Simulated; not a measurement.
# Li4Ca2, a composed functional: a self-consistent calculation at fixed positions

Program: an electronic-structure code (development build), plane waves with its own PAW datasets. The cell is strained, with displaced atoms. It was generated, and needn't be a real material.

## Input

Lengths are in Å, energies in eV and positions fractional. Keys for the starting density, mixing and convergence are left out.

```yaml
crystal:
  lattice:
    - [-0.000308, 4.428431, 4.428982]
    - [4.423093, 0.003184, 4.42549]
    - [4.42301, 4.424855, 0.003267]
  atoms:
    - { symbol: Li, position: [0.630718, 0.619319, 0.641409] }
    - { symbol: Li, position: [0.133805, 0.617591, 0.639144] }
    - { symbol: Li, position: [0.626915, 0.628661, 0.114122] }
    - { symbol: Li, position: [0.640845, 0.122846, 0.62186] }
    - { symbol: Ca, position: [0.981722, 0.006071, 0.0104] }
    - { symbol: Ca, position: [0.263026, 0.214054, 0.26377] }
kpoints:
  mp_grid: { grid: [4, 4, 4], shift: [0.0, 0.0, 0.0] }
magnetization:
  spin_polarized: false
scf:
  occupations: { method: fermi_dirac, width: 0.0224 }
  lower_state_search: "off"
hamiltonian:
  pseudopotentials: { kind: paw }
  xc: { exchange: { b88: 0.59, rpw86: 0.41 }, correlation: pbesol }
basis:
  ecutwfc: 420
```

## Result

- Free energy: -4484.6673 eV per cell, -747.4446 eV per atom (its zero depends on the PAW datasets)
- Energy extrapolated to zero smearing: -4484.6641 eV per cell
- Valence electrons: 32
- k-points at the start of the run: 36
- Spin: not polarised

Electrons near each atom are the smooth valence density's integral over a sphere (radii in Å: Li 1.40, Ca 1.40). The spheres may overlap, only waves up to 11 Å⁻¹ are summed, and the values aren't ionic charges.

| Atom | Electrons |
|---|---|
| Li 1 | 2.47 |
| Li 2 | 2.46 |
| Li 3 | 2.47 |
| Li 4 | 2.47 |
| Ca 5 | 8.32 |
| Ca 6 | 8.32 |

Long-wave Fourier components of the smooth valence density, as its integral over the cell times exp(-iG·r), in electrons:

| h k l | d, Å | Re | Im |
|---|---|---|---|
| 1 0 0 | 5.112 | 3.79 | -3.25 |
| 1 1 1 | 5.112 | 3.83 | 4.45 |
| 0 1 0 | 5.107 | 5.98 | -4.50 |
| 0 0 1 | 5.106 | 4.06 | -4.39 |
| 1 1 0 | 4.426 | 0.20 | -0.49 |
| 1 0 1 | 4.425 | -0.21 | 1.57 |
| 0 1 1 | 4.423 | -0.40 | -1.74 |
| 2 1 1 | 3.132 | 11.4 | 0.84 |
| 1 0 -1 | 3.129 | 11.3 | 1.03 |
| 1 -1 0 | 3.128 | 11.1 | -0.58 |
| 1 2 1 | 3.128 | 11.2 | 1.58 |
| 1 1 2 | 3.128 | 11.4 | -0.71 |
| 0 1 -1 | 3.127 | 11.1 | 2.58 |
| 2 1 0 | 2.670 | 7.00 | 8.45 |

This state isn't known to be the ground state.
